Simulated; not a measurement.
# Fe2O6La2, r2SCAN +U: a self-consistent calculation at fixed positions

Program: an electronic-structure code (development build), plane waves with its own PAW datasets. The cell matches entry 1542144 of the Crystallography Open Database, at 1.016 times its volume per atom.

## Input

Lengths are in Å, energies in eV and positions fractional. Keys for the starting density, mixing and convergence are left out.

```yaml
crystal:
  lattice:
    - [3.91123739, 3.91123739, 0.0]
    - [3.91123739, -3.91123739, 0.0]
    - [0.0, 0.0, 3.91123739]
  atoms:
    - { symbol: Fe, position: [0.0, 0.5, 0.5], spin: 4.0 }
    - { symbol: Fe, position: [0.5, 0.0, 0.5], spin: -4.0 }
    - { symbol: O, position: [0.0, 0.5, 0.0] }
    - { symbol: O, position: [0.5, 0.0, 0.0] }
    - { symbol: O, position: [0.25, 0.75, 0.5] }
    - { symbol: O, position: [0.75, 0.25, 0.5] }
    - { symbol: O, position: [0.25, 0.25, 0.5] }
    - { symbol: O, position: [0.75, 0.75, 0.5] }
    - { symbol: La, position: [0.0, 0.0, 0.0] }
    - { symbol: La, position: [0.5, 0.5, 0.0] }
kpoints:
  mp_grid: { grid: [3, 3, 5], shift: [0.5, 0.5, 0.0] }
magnetization:
  spin_polarized: true
scf:
  occupations: { method: fermi_dirac }
hamiltonian:
  pseudopotentials: { kind: paw }
  xc: r2scan
  hubbard:
    projectors: all-electron-ortho-atomic
    sites: [{ species: Fe, l: d, u: 6.39, j: 0.8 }]
basis:
  ecutwfc: 500
```

## Result

- Free energy: -24920.1825 eV per cell, -2492.0182 eV per atom (its zero depends on the PAW datasets)
- Energy extrapolated to zero smearing: -24920.1825 eV per cell
- Valence electrons: 90
- k-points at the start of the run: 9
- Spin: collinear
- Total spin moment of the cell: about 0.0 μB

Electrons near each atom are the smooth valence density's integral over a sphere (radii in Å: Fe 1.40, O 0.95, La 1.40). The spheres may overlap, only waves up to 11 Å⁻¹ are summed, and the values aren't ionic charges. The spin moments are the program's own, from other spheres that don't overlap.

| Atom | Electrons | Spin moment, μB |
|---|---|---|
| Fe 1 | 16.28 | 4.01 |
| Fe 2 | 16.28 | -4.01 |
| O 3 | 5.78 | 0.15 |
| O 4 | 5.78 | -0.15 |
| O 5 | 5.78 | 0.00 |
| O 6 | 5.78 | 0.00 |
| O 7 | 5.78 | 0.00 |
| O 8 | 5.78 | 0.00 |
| La 9 | 8.04 | 0.00 |
| La 10 | 8.04 | 0.00 |

Long-wave Fourier components of the smooth valence density, as the integral over the cell of the density times exp(-iG·r), in electrons:

| h k l | d, Å | Re | Im |
|---|---|---|---|
| 0 0 1 | 3.911 | -24.1 | 0.00 |
| 1 1 0 | 3.911 | -24.1 | 0.00 |
| 1 -1 0 | 3.911 | -24.1 | 0.00 |
| 0 2 0 | 2.766 | 19.4 | 0.00 |
| 1 1 1 | 2.766 | 19.4 | 0.00 |
| 1 1 -1 | 2.766 | 19.4 | 0.00 |
| 1 -1 1 | 2.766 | 19.4 | 0.00 |
| 1 -1 -1 | 2.766 | 19.4 | 0.00 |
| 2 0 0 | 2.766 | 19.4 | 0.00 |
| 0 2 1 | 2.258 | 7.26 | 0.00 |
| 0 2 -1 | 2.258 | 7.26 | 0.00 |
| 2 0 1 | 2.258 | 7.26 | 0.00 |
| 2 0 -1 | 2.258 | 7.26 | 0.00 |
| 0 0 2 | 1.956 | 36.6 | 0.00 |

This state isn't known to be the ground state.
